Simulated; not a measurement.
# RbF3V, HSE06: a self-consistent calculation at fixed positions

Program: an electronic-structure code (development build), plane waves with its own PAW datasets. The cell matches entry 4344528 of the Crystallography Open Database, at 1.038 times its volume per atom.

## Input

Lengths are in Å, energies in eV and positions fractional. Keys for the starting density, mixing and convergence are left out.

```yaml
crystal:
  lattice:
    - [4.23406487, 0.0, 0.0]
    - [0.0, 4.23406487, 0.0]
    - [0.0, 0.0, 4.23406487]
  atoms:
    - { symbol: Rb, position: [0.0, 0.0, 0.0] }
    - { symbol: F, position: [0.5, 0.5, 0.0] }
    - { symbol: F, position: [0.0, 0.5, 0.5] }
    - { symbol: F, position: [0.5, 0.0, 0.5] }
    - { symbol: V, position: [0.5, 0.5, 0.5], spin: 2.0 }
kpoints:
  mp_grid: { grid: [3, 3, 3], shift: [0, 0, 0] }
magnetization:
  spin_polarized: true
scf:
  occupations: { method: gaussian, width: 0.0184 }
hamiltonian:
  pseudopotentials: { kind: paw }
  xc: hse06
basis:
  ecutwfc: 420
```

## Result

The hybrid ran on the mesh above. Its free energy and density were then corrected to a 4×4×4 mesh, by adding the change that a PBE run showed between the two meshes.

- Free energy: -8612.0734 eV per cell, -1722.4147 eV per atom (its zero depends on the PAW datasets)
- Valence electrons: 43
- k-points at the start of the run: 4
- Spin: collinear
- Total spin moment of the cell: about 3.0 μB

Electrons near each atom are the smooth valence density's integral over a sphere (radii in Å: Rb 1.40, F 0.96, V 1.40). The spheres may overlap, only waves up to 11 Å⁻¹ are summed, and the values aren't ionic charges. The spin moments are the program's own, from other spheres that don't overlap.

| Atom | Electrons | Spin moment, μB |
|---|---|---|
| Rb 1 | 7.46 | 0.00 |
| F 2 | 6.76 | 0.02 |
| F 3 | 6.76 | 0.02 |
| F 4 | 6.76 | 0.02 |
| V 5 | 12.08 | 2.31 |

Long-wave Fourier components of the smooth valence density, as its integral over the cell times exp(-iG·r), in electrons:

| h k l | d, Å | Re | Im |
|---|---|---|---|
| 0 0 1 | 4.234 | -10.5 | 0.00 |
| 0 1 0 | 4.234 | -10.5 | 0.00 |
| 1 0 0 | 4.234 | -10.5 | 0.00 |
| 0 1 1 | 2.994 | 6.98 | 0.00 |
| 0 1 -1 | 2.994 | 6.98 | 0.00 |
| 1 0 1 | 2.994 | 6.98 | 0.00 |
| 1 0 -1 | 2.994 | 6.98 | 0.00 |
| 1 1 0 | 2.994 | 6.98 | 0.00 |
| 1 -1 0 | 2.994 | 6.98 | 0.00 |
| 1 1 1 | 2.445 | 10.4 | 0.00 |
| 1 1 -1 | 2.445 | 10.4 | 0.00 |
| 1 -1 1 | 2.445 | 10.4 | 0.00 |
| 1 -1 -1 | 2.445 | 10.4 | 0.00 |
| 0 0 2 | 2.117 | 21.2 | 0.00 |

This state isn't known to be the ground state. A hybrid can settle in a wrong state on a partly filled d or f shell, so these values are doubtful.
